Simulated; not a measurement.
# In2O7Si2, a composed functional: a self-consistent calculation at fixed positions

Program: an electronic-structure code (development build), plane waves with its own PAW datasets. The cell is a crystal's, with a point defect. It was generated, and needn't be a real material.

## Input

Lengths are in Å, energies in eV and positions fractional. Keys for the starting density, mixing and convergence are left out.

```yaml
crystal:
  lattice:
    - [3.276411, 4.264839, -0.000425]
    - [3.356368, -4.326414, -0.02356]
    - [1.071724, -0.022131, -4.606674]
  atoms:
    - { symbol: In, position: [0.282354, 0.651639, 0.01202] }
    - { symbol: In, position: [0.737599, 0.307923, 0.984821] }
    - { symbol: O, position: [0.21912, 0.242361, 0.595195] }
    - { symbol: Si, position: [0.771179, 0.804812, 0.397588] }
    - { symbol: O, position: [0.011259, 0.00406, 0.449687] }
    - { symbol: O, position: [0.371837, 0.349203, 0.278996] }
    - { symbol: O, position: [0.615921, 0.626191, 0.716708] }
    - { symbol: O, position: [0.397339, 0.058234, 0.765904] }
    - { symbol: Si, position: [0.905817, 0.576901, 0.228412] }
    - { symbol: O, position: [0.603614, 0.914423, 0.22701] }
    - { symbol: O, position: [0.056656, 0.383242, 0.811792] }
kpoints:
  mp_grid: { grid: [4, 4, 4], shift: [0.5, 0.5, 0.0] }
magnetization:
  spin_polarized: false
scf:
  occupations: { method: fermi_dirac }
  lower_state_search: "off"
hamiltonian:
  pseudopotentials: { kind: paw }
  xc: { exchange: r2scan, correlation: pbesol }
basis:
  ecutwfc: 500
```

## Result

- Free energy: -16490.3351 eV per cell, -1499.1214 eV per atom (its zero depends on the PAW datasets)
- Energy extrapolated to zero smearing: -16490.2967 eV per cell
- Valence electrons: 76
- k-points at the start of the run: 32
- Spin: not polarised

Electrons near each atom are the smooth valence density's integral over a sphere (radii in Å: In 1.40, O 0.95, Si 1.40). The spheres may overlap, only waves up to 11 Å⁻¹ are summed, and the values aren't ionic charges.

| Atom | Electrons |
|---|---|
| In 1 | 11.96 |
| In 2 | 12.42 |
| O 3 | 5.38 |
| Si 4 | 8.07 |
| O 5 | 5.81 |
| O 6 | 5.62 |
| O 7 | 5.85 |
| O 8 | 5.47 |
| Si 9 | 4.58 |
| O 10 | 5.99 |
| O 11 | 5.89 |

Long-wave Fourier components of the smooth valence density, as its integral over the cell times exp(-iG·r), in electrons:

| h k l | d, Å | Re | Im |
|---|---|---|---|
| 0 1 0 | 5.202 | -6.59 | -6.23 |
| 1 0 0 | 5.119 | -5.44 | -3.64 |
| 0 0 1 | 4.603 | 10.2 | 2.47 |
| 1 -1 0 | 4.295 | -0.74 | 6.45 |
| 0 1 1 | 3.824 | -7.41 | -3.27 |
| 1 0 1 | 3.776 | -1.81 | 3.80 |
| 1 1 0 | 3.227 | -1.10 | -2.72 |
| 0 1 -1 | 3.164 | -16.5 | 4.58 |
| 1 0 -1 | 3.153 | -8.09 | 0.77 |
| 1 -1 -1 | 3.148 | -27.1 | 5.55 |
| 1 -1 1 | 3.132 | -21.5 | 1.64 |
| 1 1 1 | 2.985 | 23.7 | -3.33 |
| 1 -2 0 | 2.634 | 9.73 | -3.39 |
| 0 2 0 | 2.601 | -2.67 | 2.04 |

This state isn't known to be the ground state.
